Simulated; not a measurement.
# OHfS3, r2SCAN: a self-consistent calculation at fixed positions

Program: an electronic-structure code (development build), plane waves with its own PAW datasets. The cell is a known structure type with other elements put in, at an estimated volume. It was generated, and needn't be a real material.

## Input

Lengths are in Å, energies in eV and positions fractional. Keys for the starting density, mixing and convergence are left out.

```yaml
crystal:
  lattice:
    - [4.278789, 0.0, 0.0]
    - [0.0, 4.278789, 0.0]
    - [0.0, 0.0, 4.278789]
  atoms:
    - { symbol: O, position: [0.0, 0.0, 0.0] }
    - { symbol: Hf, position: [0.5, 0.5, 0.5] }
    - { symbol: S, position: [0.5, 0.5, 0.0] }
    - { symbol: S, position: [0.0, 0.5, 0.5] }
    - { symbol: S, position: [0.5, 0.0, 0.5] }
kpoints:
  mp_grid: { grid: [4, 4, 4], shift: [0.0, 0.0, 0.0] }
magnetization:
  spin_polarized: false
scf:
  occupations: { method: gaussian, width: 0.0115 }
  lower_state_search: "off"
hamiltonian:
  pseudopotentials: { kind: paw }
  xc: r2scan
basis:
  ecutwfc: 500
```

## Result

- Free energy: -19009.6864 eV per cell, -3801.9373 eV per atom (its zero depends on the PAW datasets)
- Energy extrapolated to zero smearing: -19009.6862 eV per cell
- Valence electrons: 50
- k-points at the start of the run: 10
- Spin: not polarised

Electrons near each atom are the smooth valence density's integral over a sphere (radii in Å: O 0.95, Hf 1.40, S 1.32). The spheres may overlap, only waves up to 11 Å⁻¹ are summed, and the values aren't ionic charges.

| Atom | Electrons |
|---|---|
| O 1 | 5.24 |
| Hf 2 | 25.93 |
| S 3 | 5.74 |
| S 4 | 5.74 |
| S 5 | 5.74 |

Long-wave Fourier components of the smooth valence density, as its integral over the cell times exp(-iG·r), in electrons:

| h k l | d, Å | Re | Im |
|---|---|---|---|
| 0 0 1 | 4.279 | -19.7 | 0.00 |
| 0 1 0 | 4.279 | -19.7 | 0.00 |
| 1 0 0 | 4.279 | -19.7 | 0.00 |
| 0 1 1 | 3.026 | 19.5 | 0.00 |
| 0 1 -1 | 3.026 | 19.5 | 0.00 |
| 1 0 1 | 3.026 | 19.5 | 0.00 |
| 1 0 -1 | 3.026 | 19.5 | 0.00 |
| 1 1 0 | 3.026 | 19.5 | 0.00 |
| 1 -1 0 | 3.026 | 19.5 | 0.00 |
| 1 1 1 | 2.470 | -6.26 | 0.00 |
| 1 1 -1 | 2.470 | -6.26 | 0.00 |
| 1 -1 1 | 2.470 | -6.26 | 0.00 |
| 1 -1 -1 | 2.470 | -6.26 | 0.00 |
| 0 0 2 | 2.139 | 19.7 | 0.00 |

This state isn't known to be the ground state.
